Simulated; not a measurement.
# Ga4Hf2La4, a composed functional: a self-consistent calculation at fixed positions

Program: an electronic-structure code (development build), plane waves with its own PAW datasets. The cell is a known structure type with other elements put in, then strained and with its atoms displaced. It was generated, and needn't be a real material.

## Input

Lengths are in Å, energies in eV and positions fractional. Keys for the starting density, mixing and convergence are left out.

```yaml
crystal:
  lattice:
    - [4.112544, 0.067563, 0.053134]
    - [-1.99776, 3.554133, -0.015904]
    - [0.213967, 0.049581, 16.717677]
  atoms:
    - { symbol: Ga, position: [0.624378, 0.322098, 0.005311] }
    - { symbol: Ga, position: [0.321771, 0.646213, 0.50462] }
    - { symbol: Ga, position: [0.697857, 0.358857, 0.499268] }
    - { symbol: Ga, position: [0.35489, 0.735977, 0.998433] }
    - { symbol: Hf, position: [0.348003, 0.657618, 0.249779] }
    - { symbol: Hf, position: [0.658382, 0.353822, 0.749477] }
    - { symbol: La, position: [0.003493, 0.994009, 0.113328] }
    - { symbol: La, position: [0.006465, 0.954021, 0.615779] }
    - { symbol: La, position: [0.008179, 0.971565, 0.377385] }
    - { symbol: La, position: [0.993564, 0.980691, 0.884415] }
kpoints:
  mp_grid: { grid: [3, 3, 1], shift: [0, 0, 0] }
magnetization:
  spin_polarized: false
scf:
  occupations: { method: cold, width: 0.207 }
hamiltonian:
  pseudopotentials: { kind: paw }
  xc: { preset: r2scan0, exx: 0.38 }
basis:
  ecutwfc: 500
```

## Result

The hybrid ran on the mesh above. Its free energy and density were then corrected to a 5×5×1 mesh, by adding the change that an r2SCAN run showed between the two meshes.

- Free energy: -71662.7121 eV per cell, -7166.2712 eV per atom (its zero depends on the PAW datasets)
- Valence electrons: 148
- k-points at the start of the run: 5
- Spin: not polarised

Electrons near each atom are the smooth valence density's integral over a sphere (radii in Å: Ga 1.40, Hf 1.40, La 1.40). The spheres may overlap, only waves up to 11 Å⁻¹ are summed, and the values aren't ionic charges.

| Atom | Electrons |
|---|---|
| Ga 1 | 12.67 |
| Ga 2 | 12.52 |
| Ga 3 | 12.53 |
| Ga 4 | 12.69 |
| Hf 5 | 23.72 |
| Hf 6 | 23.69 |
| La 7 | 8.32 |
| La 8 | 8.31 |
| La 9 | 8.29 |
| La 10 | 8.29 |

Long-wave Fourier components of the smooth valence density, as its integral over the cell times exp(-iG·r), in electrons:

| h k l | d, Å | Re | Im |
|---|---|---|---|
| 0 0 1 | 16.713 | 0.38 | -0.21 |
| 0 0 2 | 8.357 | 4.27 | -1.33 |
| 0 0 3 | 5.571 | 1.25 | 0.47 |
| 0 0 4 | 4.178 | 59.1 | -3.10 |
| 1 0 0 | 3.617 | -21.5 | -0.37 |
| 0 1 0 | 3.586 | -19.4 | 5.22 |
| 1 0 1 | 3.554 | -36.4 | -0.38 |
| 1 0 -1 | 3.517 | 25.5 | -1.59 |
| 1 -1 0 | 3.517 | -13.8 | -5.90 |
| 0 1 1 | 3.510 | 36.9 | -1.61 |
| 0 1 -1 | 3.503 | -21.9 | 1.07 |
| 1 -1 1 | 3.455 | 34.3 | -1.23 |
| 1 -1 -1 | 3.428 | -34.7 | -1.87 |
| 1 0 2 | 3.350 | 2.21 | -0.12 |

This state isn't known to be the ground state.
